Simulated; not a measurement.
# RhMn3N, PBE with spin-orbit coupling: a self-consistent calculation at fixed positions

Program: an electronic-structure code (development build), plane waves with its own PAW datasets. The cell matches entry 1009048 of the Crystallography Open Database, at 1.020 times its volume per atom.

## Input

Lengths are in Å, energies in eV and positions fractional. Keys for the starting density, mixing and convergence are left out.

```yaml
crystal:
  lattice:
    - [3.964747, 0.0, 0.0]
    - [0.0, 3.964747, 0.0]
    - [0.0, 0.0, 3.964747]
  atoms:
    - { symbol: Rh, position: [0.0, 0.0, 0.0], spin: 1, spin_axis: [0.0, 0.0, 1.0] }
    - { symbol: Mn, position: [0.0, 0.5, 0.5], spin: -4.5, spin_axis: [0.0, 0.0, 1.0] }
    - { symbol: Mn, position: [0.5, 0.0, 0.5], spin: 4.5, spin_axis: [0.0, 0.0, 1.0] }
    - { symbol: Mn, position: [0.5, 0.5, 0.0], spin: -4.5, spin_axis: [0.0, 0.0, 1.0] }
    - { symbol: "N", position: [0.5, 0.5, 0.5] }
kpoints:
  mp_grid: { grid: [5, 5, 5], shift: [0.0, 0.0, 0.0] }
magnetization:
  noncollinear: true
  spin_orbit: true
scf:
  occupations: { method: fermi_dirac }
hamiltonian:
  pseudopotentials: { kind: paw_fr }
  xc: pbe
basis:
  ecutwfc: 420
```

## Result

- Free energy: -18486.9525 eV per cell, -3697.3905 eV per atom (its zero depends on the PAW datasets)
- Energy extrapolated to zero smearing: -18486.8918 eV per cell
- Valence electrons: 67
- k-points at the start of the run: 27
- Spin: spinor wavefunctions
- Total spin moment of the cell: about (0.0, 0.0, -3.1) μB

Electrons near each atom are the smooth valence density's integral over a sphere (radii in Å: Rh 1.40, Mn 1.40, N 1.02). The spheres may overlap, only waves up to 11 Å⁻¹ are summed, and the values aren't ionic charges. The spin moments are the program's own, under a smooth weight round each atom that overlaps its neighbours', so an atom can show some of a neighbour's spin and they needn't add up to the total.

| Atom | Electrons | Spin moment (x, y, z), μB |
|---|---|---|
| Rh 1 | 16.19 | 0.00, 0.00, -0.14 |
| Mn 2 | 14.74 | 0.00, 0.00, -2.84 |
| Mn 3 | 14.73 | 0.00, 0.00, 2.89 |
| Mn 4 | 14.74 | 0.00, 0.00, -2.84 |
| N 5 | 5.13 | 0.00, 0.00, -0.21 |

Long-wave Fourier components of the smooth valence density, as its integral over the cell times exp(-iG·r), in electrons:

| h k l | d, Å | Re | Im |
|---|---|---|---|
| 0 0 1 | 3.965 | -2.92 | 0.00 |
| 0 1 0 | 3.965 | -2.95 | 0.00 |
| 1 0 0 | 3.965 | -2.92 | 0.00 |
| 0 1 1 | 2.804 | 3.31 | 0.00 |
| 0 1 -1 | 2.804 | 3.31 | 0.00 |
| 1 0 1 | 2.804 | 3.29 | 0.00 |
| 1 0 -1 | 2.804 | 3.29 | 0.00 |
| 1 1 0 | 2.804 | 3.31 | 0.00 |
| 1 -1 0 | 2.804 | 3.31 | 0.00 |
| 1 1 1 | 2.289 | 30.9 | 0.00 |
| 1 1 -1 | 2.289 | 30.9 | 0.00 |
| 1 -1 1 | 2.289 | 30.9 | 0.00 |
| 1 -1 -1 | 2.289 | 30.9 | 0.00 |
| 0 0 2 | 1.982 | 30.8 | 0.00 |

A later search on this cell and these settings reached a state 27 meV per atom lower, so the state above isn't the ground state.
